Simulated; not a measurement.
# ErV2O8K3, revPBE: a self-consistent calculation at fixed positions

Program: an electronic-structure code (development build), plane waves with its own PAW datasets. The cell matches entry 4331327 of the Crystallography Open Database, at 1.000 times its volume per atom.

## Input

Lengths are in Å, energies in eV and positions fractional. Keys for the starting density, mixing and convergence are left out.

```yaml
crystal:
  lattice:
    - [5.8798, 0.0, 0.0]
    - [-2.9399, 5.09206, 0.0]
    - [0.0, 0.0, 7.6035]
  atoms:
    - { symbol: Er, position: [0.0, 0.0, 0.5] }
    - { symbol: V, position: [0.6667, 0.3333, 0.7479] }
    - { symbol: V, position: [0.3333, 0.6667, 0.2521] }
    - { symbol: O, position: [0.6667, 0.3333, 0.9581] }
    - { symbol: O, position: [0.3333, 0.6667, 0.0419] }
    - { symbol: O, position: [0.3506, 0.1753, 0.6723] }
    - { symbol: O, position: [0.8247, 0.1753, 0.6723] }
    - { symbol: O, position: [0.8247, 0.6494, 0.6723] }
    - { symbol: O, position: [0.1753, 0.3506, 0.3277] }
    - { symbol: O, position: [0.1753, 0.8247, 0.3277] }
    - { symbol: O, position: [0.6494, 0.8247, 0.3277] }
    - { symbol: K, position: [0.6667, 0.3333, 0.2941] }
    - { symbol: K, position: [0.3333, 0.6667, 0.7059] }
    - { symbol: K, position: [0.0, 0.0, 0.0] }
kpoints:
  mp_grid: { grid: [4, 4, 3], shift: [0.0, 0.0, 0.0] }
magnetization:
  spin_polarized: false
scf:
  occupations: { method: fermi_dirac }
  lower_state_search: "off"
hamiltonian:
  pseudopotentials: { kind: paw }
  xc: revpbe
basis:
  ecutwfc: 420
```

## Result

- Free energy: -27112.3408 eV per cell, -1936.5958 eV per atom (its zero depends on the PAW datasets)
- Energy extrapolated to zero smearing: -27111.9979 eV per cell
- Valence electrons: 123
- k-points at the start of the run: 17
- Spin: not polarised

Electrons near each atom are the smooth valence density's integral over a sphere (radii in Å: Er 1.40, V 1.40, O 0.95, K 1.40). The spheres may overlap, only waves up to 11 Å⁻¹ are summed, and the values aren't ionic charges.

| Atom | Electrons |
|---|---|
| Er 1 | 20.17 |
| V 2 | 15.37 |
| V 3 | 15.37 |
| O 4 | 5.78 |
| O 5 | 5.78 |
| O 6 | 5.76 |
| O 7 | 5.76 |
| O 8 | 5.76 |
| O 9 | 5.76 |
| O 10 | 5.76 |
| O 11 | 5.76 |
| K 12 | 7.86 |
| K 13 | 7.86 |
| K 14 | 7.80 |

Long-wave Fourier components of the smooth valence density, as its integral over the cell times exp(-iG·r), in electrons:

| h k l | d, Å | Re | Im |
|---|---|---|---|
| 0 0 1 | 7.604 | -22.0 | 0.00 |
| 0 1 0 | 5.092 | 5.65 | 0.00 |
| 1 0 0 | 5.092 | 5.65 | 0.00 |
| 1 -1 0 | 5.092 | 5.62 | 0.00 |
| 0 1 1 | 4.231 | 2.40 | 0.00 |
| 0 1 -1 | 4.231 | -33.6 | 0.00 |
| 1 0 1 | 4.231 | -33.6 | 0.00 |
| 1 0 -1 | 4.231 | 2.40 | 0.00 |
| 1 -1 1 | 4.231 | 2.39 | 0.00 |
| 1 -1 -1 | 4.231 | -33.6 | 0.00 |
| 0 0 2 | 3.802 | -15.0 | 0.00 |
| 0 1 2 | 3.046 | 27.6 | 0.00 |
| 0 1 -2 | 3.046 | 25.9 | 0.00 |
| 1 0 2 | 3.046 | 25.9 | 0.00 |

This state isn't known to be the ground state.
